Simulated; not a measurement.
# Ag4S5Ge2, r2SCAN: a self-consistent calculation at fixed positions

Program: an electronic-structure code (development build), plane waves with its own PAW datasets. The cell is a crystal's, with a point defect. It was generated, and needn't be a real material.

## Input

Lengths are in Å, energies in eV and positions fractional. Keys for the starting density, mixing and convergence are left out.

```yaml
crystal:
  lattice:
    - [5.96003, 3.576801, -0.008645]
    - [6.022586, -3.680996, -0.035381]
    - [0.023688, -0.02396, -6.389469]
  atoms:
    - { symbol: Ag, position: [0.014049, 0.287176, 0.057006] }
    - { symbol: Ag, position: [0.007928, 0.67203, 0.503893] }
    - { symbol: Ag, position: [0.657555, 0.002644, 0.020044] }
    - { symbol: Ag, position: [0.297358, 0.996797, 0.534717] }
    - { symbol: S, position: [0.294641, 0.669524, 0.725867] }
    - { symbol: S, position: [0.686184, 0.302631, 0.184215] }
    - { symbol: S, position: [0.972542, 0.313552, 0.619795] }
    - { symbol: S, position: [0.055476, 0.638514, 0.100025] }
    - { symbol: S, position: [0.320653, 0.968964, 0.079169] }
    - { symbol: Ge, position: [0.414932, 0.592791, 0.026515] }
    - { symbol: Ge, position: [0.619188, 0.388633, 0.580634] }
kpoints:
  mp_grid: { grid: [3, 3, 3], shift: [0.0, 0.0, 0.0] }
magnetization:
  spin_polarized: false
scf:
  occupations: { method: fermi_dirac, width: 0.0212 }
  lower_state_search: "off"
hamiltonian:
  pseudopotentials: { kind: paw }
  xc: r2scan
basis:
  ecutwfc: 500
```

## Result

- Free energy: -43548.8774 eV per cell, -3958.9889 eV per atom (its zero depends on the PAW datasets)
- Energy extrapolated to zero smearing: -43548.8774 eV per cell
- Valence electrons: 134
- k-points at the start of the run: 14
- Spin: not polarised

Electrons near each atom are the smooth valence density's integral over a sphere (radii in Å: Ag 1.40, S 1.32, Ge 1.40). The spheres may overlap, only waves up to 11 Å⁻¹ are summed, and the values aren't ionic charges.

| Atom | Electrons |
|---|---|
| Ag 1 | 18.17 |
| Ag 2 | 17.93 |
| Ag 3 | 17.97 |
| Ag 4 | 17.93 |
| S 5 | 5.62 |
| S 6 | 5.40 |
| S 7 | 5.37 |
| S 8 | 5.25 |
| S 9 | 5.38 |
| Ge 10 | 13.23 |
| Ge 11 | 12.78 |

Long-wave Fourier components of the smooth valence density, as its integral over the cell times exp(-iG·r), in electrons:

| h k l | d, Å | Re | Im |
|---|---|---|---|
| 0 0 1 | 6.389 | 6.68 | -1.59 |
| 0 1 0 | 6.255 | -2.09 | -2.94 |
| 1 0 0 | 6.160 | 4.07 | -7.87 |
| 1 1 0 | 5.990 | 4.03 | -7.43 |
| 0 1 1 | 4.492 | 1.61 | -14.2 |
| 0 1 -1 | 4.447 | 8.19 | -9.28 |
| 1 0 -1 | 4.440 | -13.1 | 17.2 |
| 1 0 1 | 4.429 | -5.33 | 5.82 |
| 1 1 1 | 4.386 | 0.85 | 8.49 |
| 1 1 -1 | 4.354 | -3.23 | -4.07 |
| 1 -1 0 | 3.628 | -28.0 | -2.39 |
| 1 2 0 | 3.525 | -55.1 | -10.7 |
| 2 1 0 | 3.474 | -48.8 | -0.84 |
| 0 0 2 | 3.195 | 60.2 | -40.9 |

This state isn't known to be the ground state.
